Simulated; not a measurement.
# O8V2Yb2, r2SCAN: a self-consistent calculation at fixed positions

Program: an electronic-structure code (development build), plane waves with its own PAW datasets. The cell is strained, with displaced atoms. It was generated, and needn't be a real material.

## Input

Lengths are in Å, energies in eV and positions fractional. Keys for the starting density, mixing and convergence are left out.

```yaml
crystal:
  lattice:
    - [-3.60361642, 3.60457843, 3.17858715]
    - [3.60470515, -3.61498552, 3.19157762]
    - [3.60029973, 3.61166884, -3.19034733]
  atoms:
    - { symbol: O, position: [0.5453579, 0.35925207, 0.18172548] }
    - { symbol: O, position: [0.10717684, 0.41256606, 0.3069047] }
    - { symbol: O, position: [0.1583594, 0.35915938, 0.81236342] }
    - { symbol: O, position: [0.10638625, 0.79521461, 0.68879851] }
    - { symbol: O, position: [0.20651677, 0.90572627, 0.31672959] }
    - { symbol: O, position: [0.65856827, 0.46815911, 0.81200346] }
    - { symbol: O, position: [0.59326379, 0.89102604, 0.68131108] }
    - { symbol: O, position: [0.65614084, 0.84678895, 0.19313183] }
    - { symbol: V, position: [0.50662443, 0.5002554, 0.01283608] }
    - { symbol: V, position: [0.25022357, 0.74425868, 0.50379276] }
    - { symbol: Yb, position: [0.9996324, 0.00322611, 0.00681546] }
    - { symbol: Yb, position: [0.75591726, 0.26316998, 0.4982949] }
kpoints:
  mp_grid: { grid: [4, 4, 4], shift: [0.5, 0.0, 0.0] }
magnetization:
  spin_polarized: false
scf:
  occupations: { method: fermi_dirac, width: 0.0127 }
  lower_state_search: standard
hamiltonian:
  pseudopotentials: { kind: paw }
  xc: r2scan
basis:
  ecutwfc: 500
```

## Result

- Free energy: -38007.1942 eV per cell, -3167.2662 eV per atom (its zero depends on the PAW datasets)
- Energy extrapolated to zero smearing: -38007.1804 eV per cell
- Valence electrons: 122
- k-points at the start of the run: 32
- Spin: not polarised

Electrons near each atom are the smooth valence density's integral over a sphere (radii in Å: O 0.95, V 1.40, Yb 1.40). The spheres may overlap, only waves up to 11 Å⁻¹ are summed, and the values aren't ionic charges.

| Atom | Electrons |
|---|---|
| O 1 | 5.96 |
| O 2 | 5.81 |
| O 3 | 5.72 |
| O 4 | 5.81 |
| O 5 | 5.72 |
| O 6 | 5.73 |
| O 7 | 5.76 |
| O 8 | 5.75 |
| V 9 | 15.59 |
| V 10 | 15.50 |
| Yb 11 | 21.84 |
| Yb 12 | 21.82 |

Long-wave Fourier components of the smooth valence density, as its integral over the cell times exp(-iG·r), in electrons:

| h k l | d, Å | Re | Im |
|---|---|---|---|
| 1 -1 0 | 5.101 | 0.57 | -0.14 |
| 0 0 1 | 5.096 | -0.18 | -1.69 |
| 0 1 -1 | 4.783 | 8.30 | 5.73 |
| 0 1 0 | 4.773 | 4.00 | -5.96 |
| 1 0 -1 | 4.772 | 5.28 | -5.51 |
| 1 0 0 | 4.768 | 7.50 | 7.03 |
| 1 -1 1 | 3.608 | 59.2 | -1.61 |
| 1 -1 -1 | 3.603 | 58.9 | 2.27 |
| 1 1 -1 | 3.185 | -0.50 | 2.69 |
| 1 -2 1 | 2.882 | -0.38 | 3.68 |
| 0 1 -2 | 2.881 | 0.46 | -2.66 |
| 1 -2 0 | 2.879 | 5.03 | -1.77 |
| 1 0 -2 | 2.877 | 2.22 | 1.82 |
| 2 -1 0 | 2.875 | 2.42 | -0.86 |

This state isn't known to be the ground state.
